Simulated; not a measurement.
# La4F4Te4, r2SCAN: a self-consistent calculation at fixed positions

Program: an electronic-structure code (development build), plane waves with its own PAW datasets. The cell is a known structure type with other elements put in, at an estimated volume, with no exact symmetry. It was generated, and needn't be a real material.

## Input

Lengths are in Å, energies in eV and positions fractional. Keys for the starting density, mixing and convergence are left out.

```yaml
crystal:
  lattice:
    - [7.45529577, 0.04782157, -0.04256038]
    - [0.02546354, 3.9349903, 0.04688781]
    - [-0.05593925, 0.11573805, 9.78315954]
  atoms:
    - { symbol: La, position: [0.224055, 0.248712, 0.342228] }
    - { symbol: La, position: [0.274501, 0.758137, 0.848364] }
    - { symbol: La, position: [0.723837, 0.245394, 0.156057] }
    - { symbol: La, position: [0.781806, 0.758668, 0.65247] }
    - { symbol: F, position: [0.088526, 0.242978, 0.037542] }
    - { symbol: F, position: [0.408359, 0.752743, 0.535969] }
    - { symbol: F, position: [0.585789, 0.24778, 0.461064] }
    - { symbol: F, position: [0.910829, 0.750163, 0.965082] }
    - { symbol: Te, position: [0.090538, 0.254917, 0.651612] }
    - { symbol: Te, position: [0.401189, 0.747488, 0.151448] }
    - { symbol: Te, position: [0.598349, 0.235921, 0.854244] }
    - { symbol: Te, position: [0.915458, 0.778883, 0.348119] }
kpoints:
  mp_grid: { grid: [3, 5, 2], shift: [0.5, 0.0, 0.0] }
magnetization:
  spin_polarized: false
scf:
  occupations: { method: gaussian, width: 0.0368 }
  lower_state_search: "off"
hamiltonian:
  pseudopotentials: { kind: paw }
  xc: r2scan
basis:
  ecutwfc: 500
```

## Result

- Free energy: -56293.4136 eV per cell, -4691.1178 eV per atom (its zero depends on the PAW datasets)
- Energy extrapolated to zero smearing: -56293.4136 eV per cell
- Valence electrons: 136
- k-points at the start of the run: 16
- Spin: not polarised

Electrons near each atom are the smooth valence density's integral over a sphere (radii in Å: La 1.40, F 0.96, Te 1.40). The spheres may overlap, only waves up to 11 Å⁻¹ are summed, and the values aren't ionic charges.

| Atom | Electrons |
|---|---|
| La 1 | 8.18 |
| La 2 | 8.14 |
| La 3 | 8.16 |
| La 4 | 8.15 |
| F 5 | 6.65 |
| F 6 | 6.65 |
| F 7 | 6.65 |
| F 8 | 6.65 |
| Te 9 | 14.41 |
| Te 10 | 14.41 |
| Te 11 | 14.37 |
| Te 12 | 14.42 |

Long-wave Fourier components of the smooth valence density, as its integral over the cell times exp(-iG·r), in electrons:

| h k l | d, Å | Re | Im |
|---|---|---|---|
| 0 0 1 | 9.781 | 0.63 | -0.91 |
| 1 0 0 | 7.455 | 1.47 | -0.77 |
| 1 0 -1 | 5.962 | -6.66 | 0.04 |
| 1 0 1 | 5.896 | -8.78 | 0.70 |
| 0 0 2 | 4.890 | -2.78 | 0.26 |
| 1 0 -2 | 4.111 | 7.72 | 1.11 |
| 1 0 2 | 4.067 | -9.96 | -0.11 |
| 0 1 0 | 3.934 | 3.87 | -0.15 |
| 2 0 0 | 3.727 | 8.12 | 0.14 |
| 0 1 1 | 3.680 | 12.3 | -0.96 |
| 0 1 -1 | 3.620 | -13.0 | 0.55 |
| 1 1 0 | 3.498 | 2.20 | 2.16 |
| 2 0 -1 | 3.497 | -22.9 | 0.06 |
| 2 0 1 | 3.470 | 19.5 | -1.03 |

This state isn't known to be the ground state.
